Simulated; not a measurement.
# Cs2ZnCl4, revPBE: a self-consistent calculation at fixed positions

Program: an electronic-structure code (development build), plane waves with its own PAW datasets. The cell is a known structure type with other elements put in, at an estimated volume. It was generated, and needn't be a real material.

## Input

Lengths are in Å, energies in eV and positions fractional. Keys for the starting density, mixing and convergence are left out.

```yaml
crystal:
  lattice:
    - [0.0, 5.238692, 0.0]
    - [5.238692, 0.0, 0.0]
    - [2.619346, 2.619346, -8.40581]
  atoms:
    - { symbol: Cs, position: [0.357, 0.357, 0.286] }
    - { symbol: Cs, position: [0.643, 0.643, 0.714] }
    - { symbol: Zn, position: [0.0, 0.0, 0.0] }
    - { symbol: Cl, position: [0.149, 0.149, 0.702] }
    - { symbol: Cl, position: [0.851, 0.851, 0.298] }
    - { symbol: Cl, position: [0.5, 0.0, 0.0] }
    - { symbol: Cl, position: [0.0, 0.5, 0.0] }
kpoints:
  mp_grid: { grid: [4, 4, 2], shift: [0.0, 0.0, 0.0] }
magnetization:
  spin_polarized: false
scf:
  occupations: { method: gaussian, width: 0.1424 }
  lower_state_search: "off"
hamiltonian:
  pseudopotentials: { kind: paw }
  xc: revpbe
basis:
  ecutwfc: 420
```

## Result

- Free energy: -19018.1933 eV per cell, -2716.8848 eV per atom (its zero depends on the PAW datasets)
- Energy extrapolated to zero smearing: -19018.1933 eV per cell
- Valence electrons: 58
- k-points at the start of the run: 14
- Spin: not polarised

Electrons near each atom are the smooth valence density's integral over a sphere (radii in Å: Cs 1.40, Zn 1.40, Cl 1.28). The spheres may overlap, only waves up to 11 Å⁻¹ are summed, and the values aren't ionic charges.

| Atom | Electrons |
|---|---|
| Cs 1 | 6.68 |
| Cs 2 | 6.68 |
| Zn 3 | 10.86 |
| Cl 4 | 6.22 |
| Cl 5 | 6.22 |
| Cl 6 | 6.23 |
| Cl 7 | 6.23 |

Long-wave Fourier components of the smooth valence density, as the integral over the cell of the density times exp(-iG·r), in electrons:

| h k l | d, Å | Re | Im |
|---|---|---|---|
| 0 0 1 | 8.406 | 17.0 | 0.00 |
| 0 1 0 | 5.002 | 9.54 | 0.00 |
| 0 1 1 | 5.002 | 9.54 | 0.00 |
| 1 0 0 | 5.002 | 9.54 | 0.00 |
| 1 0 1 | 5.002 | 9.54 | 0.00 |
| 0 0 2 | 4.203 | 2.30 | 0.00 |
| 0 1 2 | 3.827 | 8.39 | 0.00 |
| 0 1 -1 | 3.827 | 8.39 | 0.00 |
| 1 0 2 | 3.827 | 8.39 | 0.00 |
| 1 0 -1 | 3.827 | 8.39 | 0.00 |
| 1 1 1 | 3.704 | 17.7 | 0.00 |
| 1 -1 0 | 3.704 | 17.7 | 0.00 |
| 1 1 0 | 3.390 | -3.66 | 0.00 |
| 1 1 2 | 3.390 | -3.66 | 0.00 |

This state isn't known to be the ground state.
